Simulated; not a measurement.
# Al2Ba2Mg, PBE: a self-consistent calculation at fixed positions

Program: an electronic-structure code (development build), plane waves with its own PAW datasets. The cell is a known structure type with other elements put in, at an estimated volume. It was generated, and needn't be a real material.

## Input

Lengths are in Å, energies in eV and positions fractional. Keys for the starting density, mixing and convergence are left out.

```yaml
crystal:
  lattice:
    - [4.335265, 0.0, 0.0]
    - [-2.167632, 3.754452, 0.0]
    - [0.0, 0.0, 7.467644]
  atoms:
    - { symbol: Al, position: [0.33333, 0.66667, 0.3773] }
    - { symbol: Al, position: [0.66667, 0.33333, 0.6227] }
    - { symbol: Ba, position: [0.33333, 0.66667, 0.7346] }
    - { symbol: Ba, position: [0.66667, 0.33333, 0.2654] }
    - { symbol: Mg, position: [0.0, 0.0, 0.0] }
kpoints:
  mp_grid: { grid: [5, 5, 3], shift: [0.0, 0.0, 0.0] }
magnetization:
  spin_polarized: false
scf:
  occupations: { method: fermi_dirac }
  lower_state_search: "off"
hamiltonian:
  pseudopotentials: { kind: paw }
  xc: pbe
basis:
  ecutwfc: 420
```

## Result

- Free energy: -14890.0463 eV per cell, -2978.0093 eV per atom (its zero depends on the PAW datasets)
- Energy extrapolated to zero smearing: -14889.9671 eV per cell
- Valence electrons: 36
- k-points at the start of the run: 12
- Spin: not polarised

Electrons near each atom are the smooth valence density's integral over a sphere (radii in Å: Al 1.40, Ba 1.40, Mg 1.40). The spheres may overlap, only waves up to 11 Å⁻¹ are summed, and the values aren't ionic charges.

| Atom | Electrons |
|---|---|
| Al 1 | 2.40 |
| Al 2 | 2.40 |
| Ba 3 | 7.80 |
| Ba 4 | 7.80 |
| Mg 5 | 8.92 |

Long-wave Fourier components of the smooth valence density, as its integral over the cell times exp(-iG·r), in electrons:

| h k l | d, Å | Re | Im |
|---|---|---|---|
| 0 0 1 | 7.468 | 4.20 | 0.00 |
| 1 -1 0 | 3.755 | 1.79 | 0.00 |
| 0 1 0 | 3.755 | 1.79 | 0.00 |
| 1 0 0 | 3.755 | 1.79 | 0.00 |
| 0 0 2 | 3.734 | -1.55 | 0.00 |
| 0 1 1 | 3.354 | 2.19 | 0.00 |
| 0 1 -1 | 3.354 | 14.5 | 0.00 |
| 1 -1 1 | 3.354 | 2.19 | 0.00 |
| 1 -1 -1 | 3.354 | 14.5 | 0.00 |
| 1 0 1 | 3.354 | 14.5 | 0.00 |
| 1 0 -1 | 3.354 | 2.19 | 0.00 |
| 0 1 2 | 2.647 | 9.72 | 0.00 |
| 0 1 -2 | 2.647 | 8.77 | 0.00 |
| 1 0 2 | 2.647 | 8.77 | 0.00 |

This state isn't known to be the ground state.
